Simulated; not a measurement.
# Au3Al3La3, PBE: a self-consistent calculation at fixed positions

Program: an electronic-structure code (development build), plane waves with its own PAW datasets. The cell is a known structure type with other elements put in, at an estimated volume. It was generated, and needn't be a real material.

## Input

Lengths are in Å, energies in eV and positions fractional. Keys for the starting density, mixing and convergence are left out.

```yaml
crystal:
  lattice:
    - [7.302682, 0.0, 0.0]
    - [-3.651341, 6.32431, 0.0]
    - [0.0, 0.0, 4.078047]
  atoms:
    - { symbol: Au, position: [0.0, 0.0, 0.5] }
    - { symbol: Al, position: [0.245, 0.0, 0.0] }
    - { symbol: Al, position: [0.755, 0.755, 0.0] }
    - { symbol: Al, position: [0.0, 0.245, 0.0] }
    - { symbol: Au, position: [0.3333, 0.6667, 0.0] }
    - { symbol: Au, position: [0.6667, 0.3333, 0.0] }
    - { symbol: La, position: [0.585, 0.0, 0.5] }
    - { symbol: La, position: [0.415, 0.415, 0.5] }
    - { symbol: La, position: [0.0, 0.585, 0.5] }
kpoints:
  mp_grid: { grid: [3, 3, 5], shift: [0.0, 0.0, 0.5] }
magnetization:
  spin_polarized: false
scf:
  occupations: { method: fermi_dirac }
  lower_state_search: "off"
hamiltonian:
  pseudopotentials: { kind: paw }
  xc: pbe
basis:
  ecutwfc: 420
```

## Result

- Free energy: -59816.5728 eV per cell, -6646.2859 eV per atom (its zero depends on the PAW datasets)
- Energy extrapolated to zero smearing: -59816.5100 eV per cell
- Valence electrons: 99
- k-points at the start of the run: 12
- Spin: not polarised

Electrons near each atom are the smooth valence density's integral over a sphere (radii in Å: Au 1.40, Al 1.40, La 1.40). The spheres may overlap, only waves up to 11 Å⁻¹ are summed, and the values aren't ionic charges.

| Atom | Electrons |
|---|---|
| Au 1 | 18.07 |
| Al 2 | 2.13 |
| Al 3 | 2.13 |
| Al 4 | 2.13 |
| Au 5 | 18.08 |
| Au 6 | 18.08 |
| La 7 | 8.36 |
| La 8 | 8.36 |
| La 9 | 8.36 |

Long-wave Fourier components of the smooth valence density, as the integral over the cell of the density times exp(-iG·r), in electrons:

| h k l | d, Å | Re | Im |
|---|---|---|---|
| 1 0 0 | 6.324 | -3.88 | 0.00 |
| 0 1 0 | 6.324 | -3.88 | 0.00 |
| 1 -1 0 | 6.324 | -3.90 | 0.00 |
| 0 0 1 | 4.078 | -0.08 | 0.00 |
| 1 1 0 | 3.651 | 33.1 | 8.30 |
| 2 -1 0 | 3.651 | 33.1 | -8.30 |
| 1 -2 0 | 3.651 | 33.1 | 8.30 |
| 1 0 1 | 3.427 | -21.6 | 0.00 |
| 1 0 -1 | 3.427 | -21.6 | 0.00 |
| 0 1 1 | 3.427 | -21.6 | 0.00 |
| 0 1 -1 | 3.427 | -21.6 | 0.00 |
| 1 -1 1 | 3.427 | -21.7 | 0.00 |
| 1 -1 -1 | 3.427 | -21.7 | 0.00 |
| 2 0 0 | 3.162 | 7.91 | 0.00 |

This state isn't known to be the ground state.
